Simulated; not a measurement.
# V2Rb2Br6, PBEsol: a self-consistent calculation at fixed positions

Program: an electronic-structure code (development build), plane waves with its own PAW datasets. The cell is disordered. It was generated, and needn't be a real material.

## Input

Lengths are in Å, energies in eV and positions fractional. Keys for the starting density, mixing and convergence are left out.

```yaml
crystal:
  lattice:
    - [6.75399, 0.330038, -0.341735]
    - [0.417463, 6.490173, 0.323213]
    - [0.374679, -0.848228, 6.865888]
  atoms:
    - { symbol: V, position: [0.056133, 0.342681, 0.363546] }
    - { symbol: V, position: [0.401557, 0.069487, 0.075324] }
    - { symbol: Rb, position: [0.916937, 0.008531, 0.883934] }
    - { symbol: Rb, position: [0.640778, 0.552, 0.084177] }
    - { symbol: Br, position: [0.553453, 0.246733, 0.441439] }
    - { symbol: Br, position: [0.318591, 0.733572, 0.66994] }
    - { symbol: Br, position: [0.273487, 0.279535, 0.726434] }
    - { symbol: Br, position: [0.056872, 0.893435, 0.396661] }
    - { symbol: Br, position: [0.146744, 0.559891, 0.022797] }
    - { symbol: Br, position: [0.655542, 0.839185, 0.504467] }
kpoints:
  mp_grid: { grid: [3, 3, 3], shift: [0.5, 0.5, 0.5] }
magnetization:
  spin_polarized: false
scf:
  occupations: { method: fermi_dirac }
  lower_state_search: "off"
hamiltonian:
  pseudopotentials: { kind: paw }
  xc: pbesol
basis:
  ecutwfc: 420
```

## Result

- Free energy: -28619.0290 eV per cell, -2861.9029 eV per atom (its zero depends on the PAW datasets)
- Energy extrapolated to zero smearing: -28618.6590 eV per cell
- Valence electrons: 86
- k-points at the start of the run: 14
- Spin: not polarised

Electrons near each atom are the smooth valence density's integral over a sphere (radii in Å: V 1.40, Rb 1.40, Br 1.40). The spheres may overlap, only waves up to 11 Å⁻¹ are summed, and the values aren't ionic charges.

| Atom | Electrons |
|---|---|
| V 1 | 11.46 |
| V 2 | 11.51 |
| Rb 3 | 7.47 |
| Rb 4 | 7.47 |
| Br 5 | 6.02 |
| Br 6 | 6.03 |
| Br 7 | 6.08 |
| Br 8 | 5.99 |
| Br 9 | 6.06 |
| Br 10 | 6.04 |

Long-wave Fourier components of the smooth valence density, as its integral over the cell times exp(-iG·r), in electrons:

| h k l | d, Å | Re | Im |
|---|---|---|---|
| 0 0 1 | 6.911 | 0.59 | -8.31 |
| 1 0 0 | 6.729 | 0.04 | -12.5 |
| 0 1 0 | 6.456 | 5.22 | -7.48 |
| 1 1 0 | 4.939 | -11.0 | -0.27 |
| 0 1 -1 | 4.891 | 8.55 | -2.94 |
| 1 0 1 | 4.835 | -3.20 | -4.03 |
| 1 0 -1 | 4.808 | -8.36 | 0.16 |
| 0 1 1 | 4.562 | -4.93 | 5.42 |
| 1 -1 0 | 4.422 | 2.39 | 2.00 |
| 1 1 -1 | 4.115 | 6.08 | -9.86 |
| 1 1 1 | 3.928 | -7.49 | 8.78 |
| 1 -1 1 | 3.815 | -5.35 | -4.87 |
| 1 -1 -1 | 3.641 | 5.08 | -14.9 |
| 0 0 2 | 3.456 | 12.0 | 2.58 |

This state isn't known to be the ground state.
